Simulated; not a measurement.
# Ga4Cl4Ge4, PBE with spin-orbit coupling: a self-consistent calculation at fixed positions

Program: an electronic-structure code (development build), plane waves with its own PAW datasets. The cell is a known structure type with other elements put in, then strained and with its atoms displaced. It was generated, and needn't be a real material.

## Input

Lengths are in Å, energies in eV and positions fractional. Keys for the starting density, mixing and convergence are left out.

```yaml
crystal:
  lattice:
    - [5.517147, 0.057511, -0.02214]
    - [0.142165, 13.411832, -0.015008]
    - [-0.015444, -0.004235, 3.88414]
  atoms:
    - { symbol: Ga, position: [0.040392, 0.320194, 0.023542] }
    - { symbol: Ga, position: [0.983997, 0.690973, 0.997827] }
    - { symbol: Ga, position: [0.523694, 0.191375, 0.459611] }
    - { symbol: Ga, position: [0.477238, 0.809143, 0.581949] }
    - { symbol: Cl, position: [0.223047, 0.419235, 0.02449] }
    - { symbol: Cl, position: [0.737342, 0.555, 0.040634] }
    - { symbol: Cl, position: [0.766254, 0.047932, 0.515912] }
    - { symbol: Cl, position: [0.249648, 0.916319, 0.481622] }
    - { symbol: Ge, position: [0.239569, 0.15477, 0.045362] }
    - { symbol: Ge, position: [0.775288, 0.862412, 0.998267] }
    - { symbol: Ge, position: [0.74774, 0.335068, 0.469958] }
    - { symbol: Ge, position: [0.276595, 0.648622, 0.533422] }
kpoints:
  mp_grid: { grid: [3, 2, 5], shift: [0.0, 0.5, 0.5] }
magnetization:
  noncollinear: true
  spin_orbit: true
scf:
  occupations: { method: methfessel_paxton, width: 0.1407 }
hamiltonian:
  pseudopotentials: { kind: paw_fr }
  xc: pbe
basis:
  ecutwfc: 420
```

## Result

- Free energy: -36625.9452 eV per cell, -3052.1621 eV per atom (its zero depends on the PAW datasets)
- Energy extrapolated to zero smearing: -36625.9461 eV per cell
- Valence electrons: 136
- k-points at the start of the run: 15
- Spin: spinor wavefunctions, with every site's spin moment under 0.01 μB

Electrons near each atom are the smooth valence density's integral over a sphere (radii in Å: Ga 1.40, Cl 1.28, Ge 1.40). The spheres may overlap, only waves up to 11 Å⁻¹ are summed, and the values aren't ionic charges.

| Atom | Electrons |
|---|---|
| Ga 1 | 13.37 |
| Ga 2 | 12.05 |
| Ga 3 | 12.20 |
| Ga 4 | 12.64 |
| Cl 5 | 6.90 |
| Cl 6 | 6.17 |
| Cl 7 | 6.17 |
| Cl 8 | 6.42 |
| Ge 9 | 12.77 |
| Ge 10 | 12.67 |
| Ge 11 | 12.86 |
| Ge 12 | 12.73 |

Long-wave Fourier components of the smooth valence density, as its integral over the cell times exp(-iG·r), in electrons:

| h k l | d, Å | Re | Im |
|---|---|---|---|
| 0 1 0 | 13.410 | 0.68 | -0.94 |
| 0 2 0 | 6.705 | -34.3 | 3.93 |
| 1 0 0 | 5.516 | 1.47 | -1.46 |
| 1 1 0 | 5.139 | -13.3 | 1.79 |
| 1 -1 0 | 5.064 | -13.8 | 3.53 |
| 0 3 0 | 4.470 | 2.39 | 5.30 |
| 1 2 0 | 4.304 | -21.1 | 8.16 |
| 1 -2 0 | 4.216 | 24.7 | -0.25 |
| 0 0 1 | 3.884 | 1.36 | -3.55 |
| 0 1 -1 | 3.733 | 7.86 | -1.26 |
| 0 1 1 | 3.729 | -20.4 | 1.14 |
| 1 3 0 | 3.509 | 27.2 | -2.05 |
| 1 -3 0 | 3.438 | 35.7 | 4.45 |
| 0 2 -1 | 3.364 | 4.48 | 3.41 |

This state isn't known to be the ground state.
